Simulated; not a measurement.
# MoB2, PBE: a self-consistent calculation at fixed positions

Program: an electronic-structure code (development build), plane waves with its own PAW datasets. The cell is strained, with displaced atoms. It was generated, and needn't be a real material.

## Input

Lengths are in Å, energies in eV and positions fractional. Keys for the starting density, mixing and convergence are left out.

```yaml
crystal:
  lattice:
    - [3.04186, -0.002897, -0.035894]
    - [-1.523439, 2.62289, 0.045012]
    - [-0.036635, 0.031898, 3.164523]
  atoms:
    - { symbol: Mo, position: [0.011723, 0.993715, 0.003779] }
    - { symbol: B, position: [0.346728, 0.679288, 0.492088] }
    - { symbol: B, position: [0.702734, 0.355745, 0.506914] }
kpoints:
  mp_grid: { grid: [7, 7, 6], shift: [0.5, 0.5, 0.0] }
magnetization:
  spin_polarized: false
scf:
  occupations: { method: fermi_dirac }
  lower_state_search: "off"
hamiltonian:
  pseudopotentials: { kind: paw }
  xc: pbe
basis:
  ecutwfc: 420
```

## Result

- Free energy: -5268.6031 eV per cell, -1756.2010 eV per atom (its zero depends on the PAW datasets)
- Energy extrapolated to zero smearing: -5268.5788 eV per cell
- Valence electrons: 20
- k-points at the start of the run: 148
- Spin: not polarised

Electrons near each atom are the smooth valence density's integral over a sphere (radii in Å: Mo 1.40, B 1.15). The spheres may overlap, only waves up to 11 Å⁻¹ are summed, and the values aren't ionic charges.

| Atom | Electrons |
|---|---|
| Mo 1 | 13.19 |
| B 2 | 3.58 |
| B 3 | 3.59 |

Long-wave Fourier components of the smooth valence density, as the integral over the cell of the density times exp(-iG·r), in electrons:

| h k l | d, Å | Re | Im |
|---|---|---|---|
| 0 0 1 | 3.163 | 5.12 | -0.21 |
| 1 -1 0 | 2.632 | 5.37 | -0.71 |
| 1 0 0 | 2.629 | 5.64 | -0.32 |
| 0 1 0 | 2.621 | 5.40 | 0.42 |
| 1 -1 -1 | 2.054 | 5.16 | -0.44 |
| 0 1 1 | 2.039 | 5.18 | -0.01 |
| 1 0 -1 | 2.032 | 4.99 | -0.31 |
| 1 0 1 | 2.012 | 4.77 | -0.49 |
| 0 1 -1 | 1.998 | 4.84 | 0.21 |
| 1 -1 1 | 1.994 | 4.89 | -0.61 |
| 0 0 2 | 1.582 | 2.81 | -0.11 |
| 2 -1 0 | 1.521 | 2.34 | -0.44 |
| 1 -2 0 | 1.516 | 2.37 | -0.32 |
| 1 1 0 | 1.514 | 2.33 | -0.12 |

This state isn't known to be the ground state.
